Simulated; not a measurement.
# YGeGaRh2, a composed functional: a self-consistent calculation at fixed positions

Program: an electronic-structure code (development build), plane waves with its own PAW datasets. The cell is a crystal's, with a point defect. It was generated, and needn't be a real material.

## Input

Lengths are in Å, energies in eV and positions fractional. Keys for the starting density, mixing and convergence are left out.

```yaml
crystal:
  lattice:
    - [-0.031641, 4.035513, 0.023534]
    - [4.062866, -0.031641, -0.001823]
    - [2.01788, 1.972663, -4.971908]
  atoms:
    - { symbol: "Y", position: [0.009759, 0.995794, 0.005955] }
    - { symbol: Ge, position: [0.37943, 0.373682, 0.244719] }
    - { symbol: Ga, position: [0.6296, 0.637742, 0.749271] }
    - { symbol: Rh, position: [0.770667, 0.256197, 0.489072] }
    - { symbol: Rh, position: [0.254403, 0.755952, 0.50274] }
kpoints:
  mp_grid: { grid: [5, 5, 4], shift: [0.5, 0.0, 0.5] }
magnetization:
  spin_polarized: false
scf:
  occupations: { method: fermi_dirac }
  lower_state_search: "off"
hamiltonian:
  pseudopotentials: { kind: paw }
  xc: { exchange: rpbe, correlation: pbe }
basis:
  ecutwfc: 420
```

## Result

- Free energy: -24769.1659 eV per cell, -4953.8332 eV per atom (its zero depends on the PAW datasets)
- Energy extrapolated to zero smearing: -24769.1349 eV per cell
- Valence electrons: 72
- k-points at the start of the run: 50
- Spin: not polarised

Electrons near each atom are the smooth valence density's integral over a sphere (radii in Å: Y 1.40, Ge 1.40, Ga 1.40, Rh 1.40). The spheres may overlap, only waves up to 11 Å⁻¹ are summed, and the values aren't ionic charges.

| Atom | Electrons |
|---|---|
| Y 1 | 8.89 |
| Ge 2 | 13.65 |
| Ga 3 | 12.77 |
| Rh 4 | 16.61 |
| Rh 5 | 16.60 |

Long-wave Fourier components of the smooth valence density, as its integral over the cell times exp(-iG·r), in electrons:

| h k l | d, Å | Re | Im |
|---|---|---|---|
| 0 0 1 | 4.982 | -20.1 | -1.82 |
| 0 1 1 | 3.763 | -10.2 | 0.66 |
| 0 1 0 | 3.761 | -7.64 | 0.19 |
| 1 0 0 | 3.755 | -6.99 | -0.57 |
| 1 0 1 | 3.725 | -8.71 | -0.02 |
| 1 -1 0 | 2.885 | 2.58 | 0.52 |
| 1 1 1 | 2.841 | 2.62 | 0.73 |
| 1 0 -1 | 2.579 | 14.5 | -0.85 |
| 0 1 2 | 2.572 | 17.0 | 0.22 |
| 0 1 -1 | 2.571 | 17.5 | -0.81 |
| 1 0 2 | 2.550 | 15.2 | -0.08 |
| 1 -1 -1 | 2.507 | 22.9 | -0.93 |
| 0 0 2 | 2.491 | 4.97 | -0.04 |
| 1 -1 1 | 2.487 | 21.4 | -1.27 |

This state isn't known to be the ground state.
